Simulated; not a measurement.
# OPa, a composed functional: a self-consistent calculation at fixed positions

Program: an electronic-structure code (development build), plane waves with its own PAW datasets. The cell is a crystal's, with a point defect. It was generated, and needn't be a real material.

## Input

Lengths are in Å, energies in eV and positions fractional. Keys for the starting density, mixing and convergence are left out.

```yaml
crystal:
  lattice:
    - [-0.001355, 2.590495, 2.585666]
    - [2.597784, -0.003536, 2.587847]
    - [2.586387, 2.581279, 0.007861]
  atoms:
    - { symbol: O, position: [0.246751, 0.256459, 0.245413] }
    - { symbol: Pa, position: [0.979106, 0.987568, 0.019028] }
kpoints:
  mp_grid: { grid: [6, 6, 6], shift: [0.5, 0.0, 0.5] }
magnetization:
  spin_polarized: false
scf:
  occupations: { method: fermi_dirac }
  lower_state_search: "off"
hamiltonian:
  pseudopotentials: { kind: paw }
  xc: { exchange: { rpbe: 0.53, slater: 0.47 }, correlation: pbe }
basis:
  ecutwfc: 420
```

## Result

- Free energy: -13994.6934 eV per cell, -6997.3467 eV per atom (its zero depends on the PAW datasets)
- Energy extrapolated to zero smearing: -13994.6368 eV per cell
- Valence electrons: 19
- k-points at the start of the run: 108
- Spin: not polarised

Electrons near each atom are the smooth valence density's integral over a sphere (radii in Å: O 0.95, Pa 1.40). The spheres may overlap, only waves up to 11 Å⁻¹ are summed, and the values aren't ionic charges.

| Atom | Electrons |
|---|---|
| O 1 | 5.84 |
| Pa 2 | 9.93 |

Long-wave Fourier components of the smooth valence density, as the integral over the cell of the density times exp(-iG·r), in electrons:

| h k l | d, Å | Re | Im |
|---|---|---|---|
| 0 1 0 | 2.995 | 4.48 | -3.94 |
| 1 0 0 | 2.991 | 4.71 | -3.70 |
| 1 1 1 | 2.989 | 4.62 | 4.74 |
| 0 0 1 | 2.977 | 4.75 | -4.87 |
| 0 1 1 | 2.593 | -0.52 | -0.10 |
| 1 0 1 | 2.588 | -0.52 | -0.16 |
| 1 1 0 | 2.583 | -0.61 | 0.81 |
| 1 -1 0 | 1.836 | 3.87 | 0.23 |
| 1 2 1 | 1.833 | 3.87 | 0.11 |
| 2 1 1 | 1.830 | 3.84 | 0.33 |
| 1 1 2 | 1.827 | 3.87 | 0.07 |
| 1 0 -1 | 1.826 | 3.82 | 0.26 |
| 0 1 -1 | 1.826 | 3.82 | 0.04 |
| 0 2 1 | 1.566 | 0.47 | 1.98 |

This state isn't known to be the ground state.
